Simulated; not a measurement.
# Zn4Tb2, PBE: a self-consistent calculation at fixed positions

Program: an electronic-structure code (development build), plane waves with its own PAW datasets. The cell is a known structure type with other elements put in, at an estimated volume. It was generated, and needn't be a real material.

## Input

Lengths are in Å, energies in eV and positions fractional. Keys for the starting density, mixing and convergence are left out.

```yaml
crystal:
  lattice:
    - [5.39782, 0.0, 0.0]
    - [-2.69891, 4.67465, 0.0]
    - [0.0, -3.11643, 4.425714]
  atoms:
    - { symbol: Zn, position: [0.5, 0.0, 0.0] }
    - { symbol: Zn, position: [0.0, 0.5, 0.0] }
    - { symbol: Zn, position: [0.5, 0.5, 0.0] }
    - { symbol: Zn, position: [0.5, 0.0, 0.5] }
    - { symbol: Tb, position: [0.125, 0.25, 0.375] }
    - { symbol: Tb, position: [0.875, 0.75, 0.625] }
kpoints:
  mp_grid: { grid: [4, 5, 4], shift: [0.0, 0.5, 0.0] }
magnetization:
  spin_polarized: false
scf:
  occupations: { method: fermi_dirac }
  lower_state_search: "off"
hamiltonian:
  pseudopotentials: { kind: paw }
  xc: pbe
basis:
  ecutwfc: 420
```

## Result

- Free energy: -33155.8463 eV per cell, -5525.9744 eV per atom (its zero depends on the PAW datasets)
- Energy extrapolated to zero smearing: -33155.0983 eV per cell
- Valence electrons: 86
- k-points at the start of the run: 42
- Spin: not polarised

Electrons near each atom are the smooth valence density's integral over a sphere (radii in Å: Zn 1.40, Tb 1.40). The spheres may overlap, only waves up to 11 Å⁻¹ are summed, and the values aren't ionic charges.

| Atom | Electrons |
|---|---|
| Zn 1 | 11.42 |
| Zn 2 | 11.42 |
| Zn 3 | 11.42 |
| Zn 4 | 11.42 |
| Tb 5 | 16.98 |
| Tb 6 | 16.98 |

Long-wave Fourier components of the smooth valence density, as the integral over the cell of the density times exp(-iG·r), in electrons:

| h k l | d, Å | Re | Im |
|---|---|---|---|
| 0 0 1 | 4.426 | -0.74 | 0.00 |
| 0 1 -1 | 4.409 | 0.73 | 0.00 |
| 1 0 0 | 4.409 | 0.73 | 0.00 |
| 1 -1 0 | 4.409 | 0.73 | 0.00 |
| 0 1 -2 | 2.706 | -21.3 | 0.00 |
| 1 0 1 | 2.706 | -21.3 | 0.00 |
| 1 -1 -1 | 2.706 | -21.3 | 0.00 |
| 1 1 -1 | 2.699 | 21.3 | 0.00 |
| 1 -2 1 | 2.699 | 21.3 | 0.00 |
| 2 -1 0 | 2.699 | 21.3 | 0.00 |
| 0 1 1 | 2.309 | -27.3 | 0.00 |
| 1 0 -2 | 2.309 | -27.3 | 0.00 |
| 1 -1 2 | 2.309 | -27.3 | 0.00 |
| 1 1 0 | 2.304 | -27.2 | 0.00 |

This state isn't known to be the ground state. Spin polarisation was switched off, and a magnetic state may lie much lower.
